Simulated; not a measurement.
# Na2Eu2Sb2S8, PBE: a self-consistent calculation at fixed positions

Program: an electronic-structure code (development build), plane waves with its own PAW datasets. The cell is a slab in vacuum. It was generated, and needn't be a real material.

## Input

Lengths are in Å, energies in eV and positions fractional. Keys for the starting density, mixing and convergence are left out.

```yaml
crystal:
  lattice:
    - [9.830205, 0.0, 0.0]
    - [0.013742, -5.89683, 0.0]
    - [0.0, 0.0, 18.027728]
  atoms:
    - { symbol: Na, position: [0.750575, 0.08037, 0.258478] }
    - { symbol: Na, position: [0.253304, 0.607625, 0.137616] }
    - { symbol: Eu, position: [0.476394, 0.019249, 0.029791] }
    - { symbol: Eu, position: [0.979484, 0.997872, 0.025213] }
    - { symbol: Sb, position: [0.261721, 0.9973, 0.253671] }
    - { symbol: Sb, position: [0.721221, 0.626415, 0.116961] }
    - { symbol: S, position: [0.430048, 0.912484, 0.20087] }
    - { symbol: S, position: [0.56502, 0.495125, 0.067811] }
    - { symbol: S, position: [0.062523, 0.913511, 0.199703] }
    - { symbol: S, position: [0.941634, 0.520896, 0.060328] }
    - { symbol: S, position: [0.238423, 0.368613, 0.273214] }
    - { symbol: S, position: [0.720017, 0.571047, 0.229639] }
    - { symbol: S, position: [0.745085, 0.973494, 0.122363] }
    - { symbol: S, position: [0.27093, 0.226573, 0.051879] }
kpoints:
  mp_grid: { grid: [2, 3, 1], shift: [0.0, 0.0, 0.0] }
magnetization:
  spin_polarized: false
scf:
  occupations: { method: fermi_dirac }
  lower_state_search: "off"
hamiltonian:
  pseudopotentials: { kind: paw }
  xc: pbe
basis:
  ecutwfc: 420
```

## Result

- Free energy: -40678.7093 eV per cell, -2905.6221 eV per atom (its zero depends on the PAW datasets)
- Energy extrapolated to zero smearing: -40677.7382 eV per cell
- Valence electrons: 130
- k-points at the start of the run: 4
- Spin: not polarised

Electrons near each atom are the smooth valence density's integral over a sphere (radii in Å: Na 1.40, Eu 1.40, Sb 1.40, S 1.32). The spheres may overlap, only waves up to 11 Å⁻¹ are summed, and the values aren't ionic charges.

| Atom | Electrons |
|---|---|
| Na 1 | 8.20 |
| Na 2 | 8.30 |
| Eu 3 | 14.85 |
| Eu 4 | 14.66 |
| Sb 5 | 13.83 |
| Sb 6 | 14.38 |
| S 7 | 5.75 |
| S 8 | 5.85 |
| S 9 | 5.36 |
| S 10 | 5.28 |
| S 11 | 5.34 |
| S 12 | 5.62 |
| S 13 | 5.70 |
| S 14 | 5.36 |

Long-wave Fourier components of the smooth valence density, as its integral over the cell times exp(-iG·r), in electrons:

| h k l | d, Å | Re | Im |
|---|---|---|---|
| 0 0 1 | 18.028 | 72.6 | -79.6 |
| 1 0 0 | 9.830 | -4.91 | -1.18 |
| 0 0 2 | 9.014 | -0.51 | -54.7 |
| 1 0 1 | 8.630 | -6.05 | 11.0 |
| 1 0 -1 | 8.630 | 0.98 | 2.65 |
| 1 0 2 | 6.644 | 10.9 | 13.7 |
| 1 0 -2 | 6.644 | -8.12 | 5.13 |
| 0 0 3 | 6.009 | 7.63 | -10.1 |
| 0 1 0 | 5.897 | 28.3 | 8.65 |
| 0 1 1 | 5.605 | 21.9 | -6.32 |
| 0 1 -1 | 5.605 | 5.26 | 20.6 |
| 1 0 3 | 5.127 | 17.0 | -3.04 |
| 1 0 -3 | 5.127 | -11.8 | -7.42 |
| 1 1 0 | 5.062 | -7.85 | -10.6 |

This state isn't known to be the ground state.
